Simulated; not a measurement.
# Hf2Cl2O4H4, PBE: a self-consistent calculation at fixed positions

Program: an electronic-structure code (development build), plane waves with its own PAW datasets. The cell is a known structure type with other elements put in, then strained and with its atoms displaced. It was generated, and needn't be a real material.

## Input

Lengths are in Å, energies in eV and positions fractional. Keys for the starting density, mixing and convergence are left out.

```yaml
crystal:
  lattice:
    - [6.067631, -0.046129, 0.025264]
    - [-0.02668, 3.538184, -0.008956]
    - [-1.778763, -0.002053, 6.175686]
  atoms:
    - { symbol: Hf, position: [0.283166, 0.257172, 0.116285] }
    - { symbol: Hf, position: [0.723359, 0.762009, 0.875546] }
    - { symbol: Cl, position: [0.220401, 0.760053, 0.424832] }
    - { symbol: Cl, position: [0.772543, 0.250938, 0.575703] }
    - { symbol: O, position: [0.097249, 0.767108, 0.911571] }
    - { symbol: O, position: [0.902793, 0.255388, 0.101869] }
    - { symbol: H, position: [0.121462, 0.750935, 0.756899] }
    - { symbol: H, position: [0.89525, 0.220742, 0.229044] }
    - { symbol: O, position: [0.552531, 0.763355, 0.143725] }
    - { symbol: O, position: [0.459808, 0.258866, 0.828277] }
    - { symbol: H, position: [0.657548, 0.75134, 0.294747] }
    - { symbol: H, position: [0.357897, 0.268815, 0.713256] }
kpoints:
  mp_grid: { grid: [3, 5, 3], shift: [0.5, 0.0, 0.5] }
magnetization:
  spin_polarized: false
scf:
  occupations: { method: fermi_dirac }
  lower_state_search: "off"
hamiltonian:
  pseudopotentials: { kind: paw }
  xc: pbe
basis:
  ecutwfc: 420
```

## Result

- Free energy: -35941.9670 eV per cell, -2995.1639 eV per atom (its zero depends on the PAW datasets)
- Energy extrapolated to zero smearing: -35941.9129 eV per cell
- Valence electrons: 94
- k-points at the start of the run: 23
- Spin: not polarised

Electrons near each atom are the smooth valence density's integral over a sphere (radii in Å: Hf 1.40, Cl 1.28, O 0.95, H 0.66). The spheres may overlap, only waves up to 11 Å⁻¹ are summed, and the values aren't ionic charges.

| Atom | Electrons |
|---|---|
| Hf 1 | 23.83 |
| Hf 2 | 23.89 |
| Cl 3 | 6.25 |
| Cl 4 | 6.27 |
| O 5 | 5.83 |
| O 6 | 6.01 |
| H 7 | 0.87 |
| H 8 | 1.46 |
| O 9 | 5.85 |
| O 10 | 6.02 |
| H 11 | 0.95 |
| H 12 | 1.52 |

Long-wave Fourier components of the smooth valence density, as its integral over the cell times exp(-iG·r), in electrons:

| h k l | d, Å | Re | Im |
|---|---|---|---|
| 0 0 1 | 6.183 | 38.1 | 1.05 |
| 1 0 0 | 5.837 | -7.89 | 0.61 |
| 1 0 -1 | 4.976 | 20.7 | 0.37 |
| 1 0 1 | 3.763 | -27.9 | -0.96 |
| 0 1 0 | 3.538 | 1.37 | -0.17 |
| 1 0 -2 | 3.105 | 28.0 | -2.84 |
| 0 0 2 | 3.091 | 4.10 | -0.91 |
| 0 1 -1 | 3.077 | 18.9 | -0.93 |
| 0 1 1 | 3.064 | -17.6 | 1.13 |
| 1 -1 0 | 3.047 | 25.1 | 0.79 |
| 1 1 0 | 3.004 | -24.5 | 2.70 |
| 2 0 -1 | 2.971 | -19.4 | 1.10 |
| 2 0 0 | 2.918 | -27.7 | 0.54 |
| 1 -1 -1 | 2.896 | 20.0 | 0.30 |

This state isn't known to be the ground state.
